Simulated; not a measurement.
# Ni4ScZn, a composed functional: a self-consistent calculation at fixed positions

Program: an electronic-structure code (development build), plane waves with its own PAW datasets. The cell is a known structure type with other elements put in, then strained and with its atoms displaced. It was generated, and needn't be a real material.

## Input

Lengths are in Å, energies in eV and positions fractional. Keys for the starting density, mixing and convergence are left out.

```yaml
crystal:
  lattice:
    - [0.017615, 3.415038, 3.432656]
    - [3.397815, 0.04915, 3.40112]
    - [3.409648, 3.395335, 0.037318]
  atoms:
    - { symbol: Ni, position: [0.608168, 0.642204, 0.62552] }
    - { symbol: Ni, position: [0.099836, 0.632798, 0.64144] }
    - { symbol: Ni, position: [0.650595, 0.590641, 0.148515] }
    - { symbol: Ni, position: [0.617008, 0.124046, 0.611745] }
    - { symbol: Sc, position: [0.002603, 0.006441, 0.030602] }
    - { symbol: Zn, position: [0.262417, 0.258671, 0.244945] }
kpoints:
  mp_grid: { grid: [5, 5, 5], shift: [0.5, 0.5, 0.0] }
magnetization:
  spin_polarized: false
scf:
  occupations: { method: gaussian, width: 0.1988 }
  lower_state_search: "off"
hamiltonian:
  pseudopotentials: { kind: paw }
  xc: { exchange: r2scan, correlation: pbesol }
basis:
  ecutwfc: 500
```

## Result

- Free energy: -28875.3026 eV per cell, -4812.5504 eV per atom (its zero depends on the PAW datasets)
- Energy extrapolated to zero smearing: -28875.2622 eV per cell
- Valence electrons: 95
- k-points at the start of the run: 63
- Spin: not polarised

Electrons near each atom are the smooth valence density's integral over a sphere (radii in Å: Ni 1.38, Sc 1.40, Zn 1.40). The spheres may overlap, only waves up to 11 Å⁻¹ are summed, and the values aren't ionic charges.

| Atom | Electrons |
|---|---|
| Ni 1 | 17.97 |
| Ni 2 | 17.98 |
| Ni 3 | 18.06 |
| Ni 4 | 18.06 |
| Sc 5 | 9.64 |
| Zn 6 | 11.34 |

Long-wave Fourier components of the smooth valence density, as its integral over the cell times exp(-iG·r), in electrons:

| h k l | d, Å | Re | Im |
|---|---|---|---|
| 1 1 1 | 3.956 | -12.3 | -14.4 |
| 1 0 0 | 3.929 | -12.7 | 13.5 |
| 0 0 1 | 3.898 | -15.0 | 9.10 |
| 0 1 0 | 3.880 | -14.5 | 10.7 |
| 1 1 0 | 3.398 | -3.63 | 0.70 |
| 0 1 1 | 3.395 | -8.35 | -1.25 |
| 1 0 1 | 3.380 | 4.78 | -1.53 |
| 2 1 1 | 2.421 | 11.8 | -6.61 |
| 1 1 2 | 2.406 | 11.9 | 1.79 |
| 1 2 1 | 2.403 | 12.2 | -2.00 |
| 1 0 -1 | 2.400 | 12.6 | -1.97 |
| 1 -1 0 | 2.385 | 11.5 | -4.91 |
| 0 1 -1 | 2.372 | 12.9 | -3.81 |
| 2 2 1 | 2.062 | 20.1 | -20.1 |

This state isn't known to be the ground state.
